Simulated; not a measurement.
# Rb2SbMnO6, LDA: a self-consistent calculation at fixed positions

Program: an electronic-structure code (development build), plane waves with its own PAW datasets. The cell is a known structure type with other elements put in, at an estimated volume. It was generated, and needn't be a real material.

## Input

Lengths are in Å, energies in eV and positions fractional. Keys for the starting density, mixing and convergence are left out.

```yaml
crystal:
  lattice:
    - [0.0, 5.742235, 0.0]
    - [5.742235, 0.0, 0.0]
    - [2.871118, 2.871118, -4.176785]
  atoms:
    - { symbol: Rb, position: [0.258, 0.758, 0.484] }
    - { symbol: Rb, position: [0.758, 0.258, 0.484] }
    - { symbol: Sb, position: [0.001, 0.001, 0.998] }
    - { symbol: Mn, position: [0.496, 0.496, 0.008] }
    - { symbol: O, position: [0.767, 0.767, 0.466] }
    - { symbol: O, position: [0.232, 0.232, 0.536] }
    - { symbol: O, position: [0.263, 0.263, 0.956] }
    - { symbol: O, position: [0.263, 0.781, 0.956] }
    - { symbol: O, position: [0.781, 0.781, 0.956] }
    - { symbol: O, position: [0.781, 0.263, 0.956] }
kpoints:
  mp_grid: { grid: [4, 4, 4], shift: [0.0, 0.0, 0.5] }
magnetization:
  spin_polarized: false
scf:
  occupations: { method: fermi_dirac }
  lower_state_search: "off"
hamiltonian:
  pseudopotentials: { kind: paw }
  xc: lda
basis:
  ecutwfc: 420
```

## Result

- Free energy: -19845.5244 eV per cell, -1984.5524 eV per atom (its zero depends on the PAW datasets)
- Energy extrapolated to zero smearing: -19845.3533 eV per cell
- Valence electrons: 84
- k-points at the start of the run: 11
- Spin: not polarised

Electrons near each atom are the smooth valence density's integral over a sphere (radii in Å: Rb 1.40, Sb 1.40, Mn 1.40, O 0.95). The spheres may overlap, only waves up to 11 Å⁻¹ are summed, and the values aren't ionic charges.

| Atom | Electrons |
|---|---|
| Rb 1 | 7.54 |
| Rb 2 | 7.54 |
| Sb 3 | 14.17 |
| Mn 4 | 14.13 |
| O 5 | 5.58 |
| O 6 | 5.58 |
| O 7 | 5.58 |
| O 8 | 5.58 |
| O 9 | 5.58 |
| O 10 | 5.58 |

Long-wave Fourier components of the smooth valence density, as its integral over the cell times exp(-iG·r), in electrons:

| h k l | d, Å | Re | Im |
|---|---|---|---|
| 0 1 1 | 4.732 | 1.41 | 0.52 |
| 1 0 1 | 4.732 | 1.41 | 0.52 |
| 0 1 0 | 4.732 | 1.41 | -0.52 |
| 1 0 0 | 4.732 | 1.41 | -0.52 |
| 0 0 1 | 4.177 | 20.8 | 4.10 |
| 1 1 1 | 4.060 | 21.3 | 0.00 |
| 1 -1 0 | 4.060 | 21.3 | 0.00 |
| 1 1 0 | 2.911 | 17.9 | -0.45 |
| 1 1 2 | 2.911 | 17.9 | 0.45 |
| 1 -1 1 | 2.911 | 17.9 | 0.45 |
| 1 -1 -1 | 2.911 | 17.9 | -0.45 |
| 0 2 1 | 2.871 | 17.6 | 0.00 |
| 2 0 1 | 2.871 | 17.6 | 0.00 |
| 0 1 2 | 2.506 | -3.27 | 1.22 |

This state isn't known to be the ground state.
